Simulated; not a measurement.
# Bi2EuIN4, PBE +U: a self-consistent calculation at fixed positions

Program: an electronic-structure code (development build), plane waves with its own PAW datasets. The cell is a known structure type with other elements put in, at an estimated volume. It was generated, and needn't be a real material.

## Input

Lengths are in Å, energies in eV and positions fractional. Keys for the starting density, mixing and convergence are left out.

```yaml
crystal:
  lattice:
    - [3.961626, 0.0, 0.0]
    - [0.0, 3.961626, 0.0]
    - [0.0, 0.0, 9.65395]
  atoms:
    - { symbol: Bi, position: [0.5, 0.5, 0.7392] }
    - { symbol: Bi, position: [0.5, 0.5, 0.2608] }
    - { symbol: Eu, position: [0.0, 0.0, 0.0], spin: 7.0 }
    - { symbol: I, position: [0.0, 0.0, 0.5] }
    - { symbol: "N", position: [0.5, 0.0, 0.854] }
    - { symbol: "N", position: [0.0, 0.5, 0.854] }
    - { symbol: "N", position: [0.5, 0.0, 0.146] }
    - { symbol: "N", position: [0.0, 0.5, 0.146] }
kpoints:
  mp_grid: { grid: [5, 5, 2], shift: [0.5, 0.5, 0.0] }
magnetization:
  spin_polarized: true
scf:
  occupations: { method: fermi_dirac }
hamiltonian:
  pseudopotentials: { kind: paw }
  xc: pbe
  hubbard:
    sites: [{ species: Eu, l: f, u_eff: 6.64 }]
    projectors: all-electron-ortho-atomic
basis:
  ecutwfc: 420
```

## Result

- Free energy: -42603.0381 eV per cell, -5325.3798 eV per atom (its zero depends on the PAW datasets)
- Energy extrapolated to zero smearing: -42602.9570 eV per cell
- Valence electrons: 84
- k-points at the start of the run: 12
- Spin: collinear
- Total spin moment of the cell: about 8.5 μB

Electrons near each atom are the smooth valence density's integral over a sphere (radii in Å: Bi 1.40, Eu 1.40, I 1.40, N 1.02). The spheres may overlap, only waves up to 11 Å⁻¹ are summed, and the values aren't ionic charges. The spin moments are the program's own, from other spheres that don't overlap.

| Atom | Electrons | Spin moment, μB |
|---|---|---|
| Bi 1 | 12.82 | 0.00 |
| Bi 2 | 12.82 | 0.00 |
| Eu 3 | 14.83 | 6.01 |
| I 4 | 15.10 | 0.03 |
| N 5 | 4.69 | 0.51 |
| N 6 | 4.69 | 0.51 |
| N 7 | 4.69 | 0.51 |
| N 8 | 4.69 | 0.51 |

Eigenvalues of the Hubbard occupation matrices (spin up; spin down):

- Eu 3 4f: 0.12 1.00 1.00 1.00 1.00 1.00 1.00; 0.00 0.00 0.00 0.00 0.01 0.01 0.01

Long-wave Fourier components of the smooth valence density, as its integral over the cell times exp(-iG·r), in electrons:

| h k l | d, Å | Re | Im |
|---|---|---|---|
| 0 0 1 | 9.654 | 9.67 | 0.00 |
| 0 0 2 | 4.827 | -0.04 | 0.00 |
| 0 1 0 | 3.962 | 4.32 | 0.00 |
| 1 0 0 | 3.962 | 4.32 | 0.00 |
| 0 1 1 | 3.665 | 0.78 | 0.00 |
| 0 1 -1 | 3.665 | 0.78 | 0.00 |
| 1 0 1 | 3.665 | 0.78 | 0.00 |
| 1 0 -1 | 3.665 | 0.78 | 0.00 |
| 0 0 3 | 3.218 | -10.4 | 0.00 |
| 0 1 2 | 3.062 | 35.9 | 0.00 |
| 0 1 -2 | 3.062 | 35.9 | 0.00 |
| 1 0 2 | 3.062 | 35.9 | 0.00 |
| 1 0 -2 | 3.062 | 35.9 | 0.00 |
| 1 1 0 | 2.801 | 20.1 | 0.00 |

This state isn't known to be the ground state.
